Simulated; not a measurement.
# Sb4Pd2Tb2, LDA: a self-consistent calculation at fixed positions

Program: an electronic-structure code (development build), plane waves with its own PAW datasets. The cell is a known structure type with other elements put in, at an estimated volume. It was generated, and needn't be a real material.

## Input

Lengths are in Å, energies in eV and positions fractional. Keys for the starting density, mixing and convergence are left out.

```yaml
crystal:
  lattice:
    - [4.516002, 0.0, 0.0]
    - [2.258001, -8.991977, 0.0]
    - [0.0, 0.0, -4.43156]
  atoms:
    - { symbol: Sb, position: [0.4508, 0.0984, 0.75] }
    - { symbol: Sb, position: [0.5492, 0.9016, 0.25] }
    - { symbol: Sb, position: [0.7482, 0.5036, 0.75] }
    - { symbol: Sb, position: [0.2518, 0.4964, 0.25] }
    - { symbol: Pd, position: [0.3167, 0.3666, 0.75] }
    - { symbol: Pd, position: [0.6833, 0.6334, 0.25] }
    - { symbol: Tb, position: [0.105, 0.79, 0.75] }
    - { symbol: Tb, position: [0.895, 0.21, 0.25] }
kpoints:
  mp_grid: { grid: [4, 2, 4], shift: [0.5, 0.0, 0.0] }
magnetization:
  spin_polarized: false
scf:
  occupations: { method: fermi_dirac }
  lower_state_search: "off"
hamiltonian:
  pseudopotentials: { kind: paw }
  xc: lda
basis:
  ecutwfc: 420
```

## Result

- Free energy: -58495.3191 eV per cell, -7311.9149 eV per atom (its zero depends on the PAW datasets)
- Energy extrapolated to zero smearing: -58494.4604 eV per cell
- Valence electrons: 134
- k-points at the start of the run: 12
- Spin: not polarised

Electrons near each atom are the smooth valence density's integral over a sphere (radii in Å: Sb 1.40, Pd 1.40, Tb 1.40). The spheres may overlap, only waves up to 11 Å⁻¹ are summed, and the values aren't ionic charges.

| Atom | Electrons |
|---|---|
| Sb 1 | 13.35 |
| Sb 2 | 13.35 |
| Sb 3 | 13.49 |
| Sb 4 | 13.49 |
| Pd 5 | 17.85 |
| Pd 6 | 17.85 |
| Tb 7 | 16.85 |
| Tb 8 | 16.85 |

Long-wave Fourier components of the smooth valence density, as its integral over the cell times exp(-iG·r), in electrons:

| h k l | d, Å | Re | Im |
|---|---|---|---|
| 0 1 0 | 8.992 | -19.2 | 0.00 |
| 0 2 0 | 4.496 | 1.53 | 0.00 |
| 1 0 0 | 4.380 | -10.7 | 0.00 |
| 1 1 0 | 4.380 | -10.7 | 0.00 |
| 0 1 1 | 3.975 | 5.82 | 0.00 |
| 0 1 -1 | 3.975 | -5.82 | 0.00 |
| 1 2 0 | 3.607 | 3.15 | 0.00 |
| 1 -1 0 | 3.607 | 3.16 | 0.00 |
| 0 2 1 | 3.156 | -17.4 | 0.00 |
| 0 2 -1 | 3.156 | 17.4 | 0.00 |
| 1 0 1 | 3.115 | 23.8 | 0.00 |
| 1 0 -1 | 3.115 | -23.8 | 0.00 |
| 1 1 1 | 3.115 | -23.8 | 0.00 |
| 1 1 -1 | 3.115 | 23.8 | 0.00 |

This state isn't known to be the ground state.
